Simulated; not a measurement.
# F12K2AgCs4, r2SCAN: a self-consistent calculation at fixed positions

Program: an electronic-structure code (development build), plane waves with its own PAW datasets. The cell is a crystal's, with a point defect. It was generated, and needn't be a real material.

## Input

Lengths are in Å, energies in eV and positions fractional. Keys for the starting density, mixing and convergence are left out.

```yaml
crystal:
  lattice:
    - [-9.296356, 4.599785, 5.001058]
    - [4.370975, 0.016888, 4.429763]
    - [4.561338, 4.599578, -0.173474]
  atoms:
    - { symbol: F, position: [0.381799, 0.61803, 0.635381] }
    - { symbol: F, position: [0.870582, 0.080182, 0.130011] }
    - { symbol: F, position: [0.088468, 0.865768, 0.300404] }
    - { symbol: F, position: [0.620089, 0.385444, 0.824398] }
    - { symbol: F, position: [0.112375, 0.872805, 0.913366] }
    - { symbol: F, position: [0.621462, 0.35495, 0.369848] }
    - { symbol: F, position: [0.368059, 0.629023, 0.124987] }
    - { symbol: F, position: [0.881182, 0.130504, 0.667137] }
    - { symbol: F, position: [0.122757, 0.279306, 0.934006] }
    - { symbol: F, position: [0.625273, 0.872095, 0.395361] }
    - { symbol: F, position: [0.362311, 0.108198, 0.59927] }
    - { symbol: F, position: [0.893028, 0.660166, 0.08156] }
    - { symbol: K, position: [0.243896, 0.733196, 0.808286] }
    - { symbol: K, position: [0.763441, 0.262501, 0.331378] }
    - { symbol: Ag, position: [0.484506, 0.486397, 0.519848] }
    - { symbol: Cs, position: [0.141257, 0.366437, 0.386261] }
    - { symbol: Cs, position: [0.630846, 0.891602, 0.894093] }
    - { symbol: Cs, position: [0.362338, 0.125571, 0.125671] }
    - { symbol: Cs, position: [0.873886, 0.658453, 0.602716] }
kpoints:
  mp_grid: { grid: [2, 4, 3], shift: [0.0, 0.0, 0.0] }
magnetization:
  spin_polarized: false
scf:
  occupations: { method: cold, width: 0.2617 }
  lower_state_search: "off"
hamiltonian:
  pseudopotentials: { kind: paw }
  xc: r2scan
total_charge: 2
basis:
  ecutwfc: 500
```

## Result

- Free energy: -43150.4898 eV per cell, -2271.0784 eV per atom (its zero depends on the PAW datasets)
- Energy extrapolated to zero smearing: -43150.5068 eV per cell
- Valence electrons: 155
- k-points at the start of the run: 14
- Spin: not polarised

Electrons near each atom are the smooth valence density's integral over a sphere (radii in Å: F 0.96, K 1.40, Ag 1.40, Cs 1.40). The spheres may overlap, only waves up to 11 Å⁻¹ are summed, and the values aren't ionic charges.

| Atom | Electrons |
|---|---|
| F 1 | 6.60 |
| F 2 | 6.42 |
| F 3 | 6.39 |
| F 4 | 6.57 |
| F 5 | 6.45 |
| F 6 | 6.59 |
| F 7 | 6.62 |
| F 8 | 6.49 |
| F 9 | 6.43 |
| F 10 | 6.55 |
| F 11 | 6.59 |
| F 12 | 6.41 |
| K 13 | 8.06 |
| K 14 | 8.18 |
| Ag 15 | 17.60 |
| Cs 16 | 6.65 |
| Cs 17 | 6.66 |
| Cs 18 | 6.66 |
| Cs 19 | 6.64 |

Long-wave Fourier components of the smooth valence density, as its integral over the cell times exp(-iG·r), in electrons:

| h k l | d, Å | Re | Im |
|---|---|---|---|
| 1 0 0 | 10.893 | -14.8 | -2.05 |
| 0 0 1 | 5.574 | -12.7 | 0.26 |
| 2 0 0 | 5.447 | 4.21 | 4.37 |
| 1 0 -1 | 5.433 | 14.9 | -2.23 |
| 0 1 0 | 5.417 | -9.85 | -0.32 |
| 1 -1 -1 | 5.383 | -10.1 | -2.38 |
| 0 1 1 | 5.165 | 11.8 | 5.80 |
| 1 -1 0 | 5.140 | 11.6 | -0.24 |
| 1 1 0 | 4.604 | 33.1 | 6.15 |
| 1 0 1 | 4.595 | 32.6 | -12.3 |
| 2 -1 -1 | 4.546 | 31.2 | 4.78 |
| 2 0 -1 | 4.368 | -10.0 | -6.08 |
| 1 1 1 | 4.177 | -7.51 | 1.85 |
| 2 -1 0 | 4.136 | -9.01 | -6.34 |

This state isn't known to be the ground state.
